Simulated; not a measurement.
# B6Th, r2SCAN: a self-consistent calculation at fixed positions

Program: an electronic-structure code (development build), plane waves with its own PAW datasets. The cell is disordered. It was generated, and needn't be a real material.

## Input

Lengths are in Å, energies in eV and positions fractional. Keys for the starting density, mixing and convergence are left out.

```yaml
crystal:
  lattice:
    - [3.862814, -0.755489, 0.591865]
    - [0.876612, 5.186236, -1.014221]
    - [-0.560745, -0.038205, 3.701082]
  atoms:
    - { symbol: B, position: [0.503235, 0.805698, 0.230519] }
    - { symbol: B, position: [0.720244, 0.073261, 0.050145] }
    - { symbol: B, position: [0.072884, 0.31821, 0.029993] }
    - { symbol: B, position: [0.057071, 0.787755, 0.9333] }
    - { symbol: B, position: [0.076984, 0.725924, 0.410453] }
    - { symbol: B, position: [0.367566, 0.979573, 0.702831] }
    - { symbol: Th, position: [0.568669, 0.447681, 0.616387] }
kpoints:
  mp_grid: { grid: [5, 4, 5], shift: [0.0, 0.0, 0.5] }
magnetization:
  spin_polarized: false
scf:
  occupations: { method: fermi_dirac }
  lower_state_search: "off"
hamiltonian:
  pseudopotentials: { kind: paw }
  xc: r2scan
basis:
  ecutwfc: 500
```

## Result

- Free energy: -14179.3562 eV per cell, -2025.6223 eV per atom (its zero depends on the PAW datasets)
- Energy extrapolated to zero smearing: -14179.3169 eV per cell
- Valence electrons: 30
- k-points at the start of the run: 51
- Spin: not polarised

Electrons near each atom are the smooth valence density's integral over a sphere (radii in Å: B 1.15, Th 1.40). The spheres may overlap, only waves up to 11 Å⁻¹ are summed, and the values aren't ionic charges.

| Atom | Electrons |
|---|---|
| B 1 | 2.92 |
| B 2 | 2.87 |
| B 3 | 2.62 |
| B 4 | 2.91 |
| B 5 | 2.92 |
| B 6 | 2.91 |
| Th 7 | 8.74 |

Long-wave Fourier components of the smooth valence density, as its integral over the cell times exp(-iG·r), in electrons:

| h k l | d, Å | Re | Im |
|---|---|---|---|
| 0 1 0 | 5.216 | -3.23 | 1.20 |
| 1 0 0 | 3.974 | -3.87 | 0.69 |
| 0 0 1 | 3.650 | -0.82 | 2.50 |
| 0 1 -1 | 3.361 | 2.13 | 1.32 |
| 1 -1 0 | 3.246 | -0.38 | -2.52 |
| 1 1 0 | 3.083 | 3.17 | 0.14 |
| 0 1 1 | 2.721 | 4.22 | -1.96 |
| 1 0 -1 | 2.700 | 2.90 | 1.53 |
| 1 0 1 | 2.677 | 3.02 | -1.61 |
| 0 2 0 | 2.608 | 0.48 | 2.60 |
| 1 -1 1 | 2.601 | 1.91 | 4.59 |
| 1 1 -1 | 2.533 | -2.29 | -0.89 |
| 0 2 -1 | 2.387 | -0.73 | -2.94 |
| 1 -1 -1 | 2.282 | -3.30 | 1.36 |

This state isn't known to be the ground state.
